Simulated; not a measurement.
# Pd4In4Eu4, r2SCAN: a self-consistent calculation at fixed positions

Program: an electronic-structure code (development build), plane waves with its own PAW datasets. The cell is a slab in vacuum. It was generated, and needn't be a real material.

## Input

Lengths are in Å, energies in eV and positions fractional. Keys for the starting density, mixing and convergence are left out.

```yaml
crystal:
  lattice:
    - [7.546896, 0.0, 0.0]
    - [0.118449, -8.556962, 0.0]
    - [0.0, 0.0, 14.59964]
  atoms:
    - { symbol: Pd, position: [0.148582, 0.059971, 0.229102] }
    - { symbol: Pd, position: [0.331984, 0.55212, 0.07651] }
    - { symbol: Pd, position: [0.615845, 0.435525, 0.232604] }
    - { symbol: Pd, position: [0.85208, 0.950285, 0.07859] }
    - { symbol: In, position: [0.267573, 0.392174, 0.228698] }
    - { symbol: In, position: [0.205129, 0.864222, 0.064997] }
    - { symbol: In, position: [0.781756, 0.129111, 0.227457] }
    - { symbol: In, position: [0.736371, 0.613841, 0.069212] }
    - { symbol: Eu, position: [0.041993, 0.677431, 0.232801] }
    - { symbol: Eu, position: [0.474418, 0.16626, 0.077187] }
    - { symbol: Eu, position: [0.546412, 0.827773, 0.224622] }
    - { symbol: Eu, position: [0.981387, 0.307823, 0.076754] }
kpoints:
  mp_grid: { grid: [3, 2, 1], shift: [0.0, 0.0, 0.0] }
magnetization:
  spin_polarized: false
scf:
  occupations: { method: gaussian, width: 0.0574 }
  lower_state_search: standard
hamiltonian:
  pseudopotentials: { kind: paw }
  xc: r2scan
basis:
  ecutwfc: 500
```

## Result

- Free energy: -85479.2500 eV per cell, -7123.2708 eV per atom (its zero depends on the PAW datasets)
- Energy extrapolated to zero smearing: -85479.2152 eV per cell
- Valence electrons: 192
- k-points at the start of the run: 4
- Spin: not polarised

Electrons near each atom are the smooth valence density's integral over a sphere (radii in Å: Pd 1.40, In 1.40, Eu 1.40). The spheres may overlap, only waves up to 11 Å⁻¹ are summed, and the values aren't ionic charges.

| Atom | Electrons |
|---|---|
| Pd 1 | 17.12 |
| Pd 2 | 17.16 |
| Pd 3 | 17.14 |
| Pd 4 | 17.20 |
| In 5 | 11.55 |
| In 6 | 11.43 |
| In 7 | 11.51 |
| In 8 | 11.39 |
| Eu 9 | 14.70 |
| Eu 10 | 14.67 |
| Eu 11 | 14.67 |
| Eu 12 | 14.68 |

Long-wave Fourier components of the smooth valence density, as the integral over the cell of the density times exp(-iG·r), in electrons:

| h k l | d, Å | Re | Im |
|---|---|---|---|
| 0 0 1 | 14.600 | 95.5 | -135 |
| 0 1 0 | 8.557 | 0.70 | -1.92 |
| 1 0 0 | 7.546 | 2.74 | -3.46 |
| 0 1 1 | 7.382 | -1.44 | 0.68 |
| 0 1 -1 | 7.382 | 4.72 | 0.79 |
| 0 0 2 | 7.300 | -32.6 | -92.3 |
| 1 0 1 | 6.704 | 0.76 | -2.04 |
| 1 0 -1 | 6.704 | 5.35 | -1.12 |
| 1 1 0 | 5.699 | 18.5 | 7.85 |
| 1 -1 0 | 5.621 | 16.3 | 4.46 |
| 0 1 2 | 5.554 | 0.07 | 1.78 |
| 0 1 -2 | 5.554 | 2.32 | 6.14 |
| 1 1 1 | 5.309 | 11.8 | -6.08 |
| 1 1 -1 | 5.309 | 4.62 | 20.6 |

This state isn't known to be the ground state. Spin polarisation was switched off, and a magnetic state may lie much lower.
